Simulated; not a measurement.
# CH4, PBE: a self-consistent calculation at fixed positions

Program: an electronic-structure code (development build), plane waves with its own PAW datasets. The system is an isolated atom, molecule or cluster in a periodic box.

## Input

Lengths are in Å, energies in eV and positions fractional. Keys for the starting density, mixing and convergence are left out.

```yaml
crystal:
  lattice:
    - [13.013058, 0.0, 0.0]
    - [0.0, 13.062068, 0.0]
    - [0.0, 0.0, 12.895913]
  atoms:
    - { symbol: C, position: [0.518529754, 0.490722989, 0.479877686] }
    - { symbol: H, position: [0.536407003, 0.563377073, 0.454101828] }
    - { symbol: H, position: [0.438267325, 0.475235883, 0.485345576] }
    - { symbol: H, position: [0.544597403, 0.484671624, 0.557751492] }
    - { symbol: H, position: [0.561732675, 0.436622927, 0.442248508] }
kpoints:
  mp_grid: { grid: [1, 1, 1], shift: [0.0, 0.0, 0.0] }
magnetization:
  spin_polarized: false
scf:
  occupations: { method: fermi_dirac }
  lower_state_search: "off"
hamiltonian:
  pseudopotentials: { kind: paw }
  xc: pbe
basis:
  ecutwfc: 420
```

## Result

- Free energy: -315.4352 eV per cell, -63.0870 eV per atom (its zero depends on the PAW datasets)
- Energy extrapolated to zero smearing: -315.4352 eV per cell
- Valence electrons: 8
- k-points at the start of the run: 1
- Spin: not polarised

Electrons near each atom are the smooth valence density's integral over a sphere (radii in Å: C 1.06, H 0.66). The spheres may overlap, only waves up to 11 Å⁻¹ are summed, and the values aren't ionic charges.

| Atom | Electrons |
|---|---|
| C 1 | 4.80 |
| H 2 | 0.95 |
| H 3 | 0.90 |
| H 4 | 0.91 |
| H 5 | 0.96 |

Long-wave Fourier components of the smooth valence density, as its integral over the cell times exp(-iG·r), in electrons:

| h k l | d, Å | Re | Im |
|---|---|---|---|
| 0 1 0 | 13.062 | -7.63 | -0.47 |
| 1 0 0 | 13.013 | -7.57 | 0.94 |
| 0 0 1 | 12.896 | -7.59 | -0.86 |
| 1 1 0 | 9.219 | 7.28 | -0.45 |
| 1 -1 0 | 9.219 | 7.18 | -1.30 |
| 0 1 1 | 9.177 | 7.20 | 1.24 |
| 0 1 -1 | 9.177 | 7.28 | -0.36 |
| 1 0 1 | 9.160 | 7.30 | -0.05 |
| 1 0 -1 | 9.160 | 7.07 | -1.68 |
| 1 1 1 | 7.500 | -6.97 | -0.36 |
| 1 1 -1 | 7.500 | -6.84 | 1.17 |
| 1 -1 1 | 7.500 | -6.95 | 0.47 |
| 1 -1 -1 | 7.500 | -6.69 | 1.95 |
| 0 2 0 | 6.531 | 6.63 | 0.86 |

This state isn't known to be the ground state.
